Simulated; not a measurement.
# Bi2Ba2S8B2, PBE: a self-consistent calculation at fixed positions

Program: an electronic-structure code (development build), plane waves with its own PAW datasets. The cell matches entry 4316058 of the Crystallography Open Database, at 0.987 times its volume per atom.

## Input

Lengths are in Å, energies in eV and positions fractional. Keys for the starting density, mixing and convergence are left out.

```yaml
crystal:
  lattice:
    - [0.0, 6.217871, 0.0]
    - [7.461106, -3.108935, 0.0]
    - [1.513715, 0.0, -7.371607]
  atoms:
    - { symbol: Bi, position: [0.4535, 0.907, 0.2573] }
    - { symbol: Bi, position: [0.5465, 0.093, 0.7427] }
    - { symbol: Ba, position: [0.81908, 0.63816, 0.69226] }
    - { symbol: Ba, position: [0.18092, 0.36184, 0.30774] }
    - { symbol: S, position: [0.3411, 0.6822, 0.5497] }
    - { symbol: S, position: [0.6589, 0.3178, 0.4503] }
    - { symbol: S, position: [0.9657, 0.9314, 0.3195] }
    - { symbol: S, position: [0.0343, 0.0686, 0.6805] }
    - { symbol: S, position: [0.61098, 0.71916, 0.0688] }
    - { symbol: S, position: [0.89182, 0.28084, 0.9312] }
    - { symbol: S, position: [0.38902, 0.28084, 0.9312] }
    - { symbol: S, position: [0.10818, 0.71916, 0.0688] }
    - { symbol: B, position: [0.8969, 0.7938, 0.1556] }
    - { symbol: B, position: [0.1031, 0.2062, 0.8444] }
kpoints:
  mp_grid: { grid: [3, 3, 3], shift: [0.0, 0.0, 0.0] }
magnetization:
  spin_polarized: false
scf:
  occupations: { method: fermi_dirac }
  lower_state_search: "off"
hamiltonian:
  pseudopotentials: { kind: paw }
  xc: pbe
basis:
  ecutwfc: 420
```

## Result

- Free energy: -44233.6780 eV per cell, -3159.5484 eV per atom (its zero depends on the PAW datasets)
- Energy extrapolated to zero smearing: -44233.6780 eV per cell
- Valence electrons: 104
- k-points at the start of the run: 10
- Spin: not polarised

Electrons near each atom are the smooth valence density's integral over a sphere (radii in Å: Bi 1.40, Ba 1.40, S 1.32, B 1.15). The spheres may overlap, only waves up to 11 Å⁻¹ are summed, and the values aren't ionic charges.

| Atom | Electrons |
|---|---|
| Bi 1 | 12.71 |
| Bi 2 | 12.71 |
| Ba 3 | 7.33 |
| Ba 4 | 7.33 |
| S 5 | 5.30 |
| S 6 | 5.30 |
| S 7 | 5.56 |
| S 8 | 5.56 |
| S 9 | 5.51 |
| S 10 | 5.51 |
| S 11 | 5.51 |
| S 12 | 5.51 |
| B 13 | 3.43 |
| B 14 | 3.43 |

Long-wave Fourier components of the smooth valence density, as the integral over the cell of the density times exp(-iG·r), in electrons:

| h k l | d, Å | Re | Im |
|---|---|---|---|
| 0 0 1 | 7.372 | 0.50 | 0.00 |
| 0 1 0 | 7.309 | 14.0 | 0.00 |
| 0 1 1 | 5.807 | 15.8 | 0.00 |
| 1 0 0 | 5.722 | -9.24 | 0.00 |
| 1 -1 0 | 5.722 | -9.24 | 0.00 |
| 0 1 -1 | 4.736 | -15.1 | 0.00 |
| 1 0 1 | 4.703 | -8.50 | 0.00 |
| 1 -1 -1 | 4.703 | -8.50 | 0.00 |
| 1 0 -1 | 4.357 | 11.9 | 0.00 |
| 1 -1 1 | 4.357 | 11.9 | 0.00 |
| 1 1 0 | 3.835 | -10.1 | 0.00 |
| 1 -2 0 | 3.835 | -10.1 | 0.00 |
| 0 0 2 | 3.686 | -16.7 | 0.00 |
| 0 2 0 | 3.654 | -10.0 | 0.00 |

This state isn't known to be the ground state.
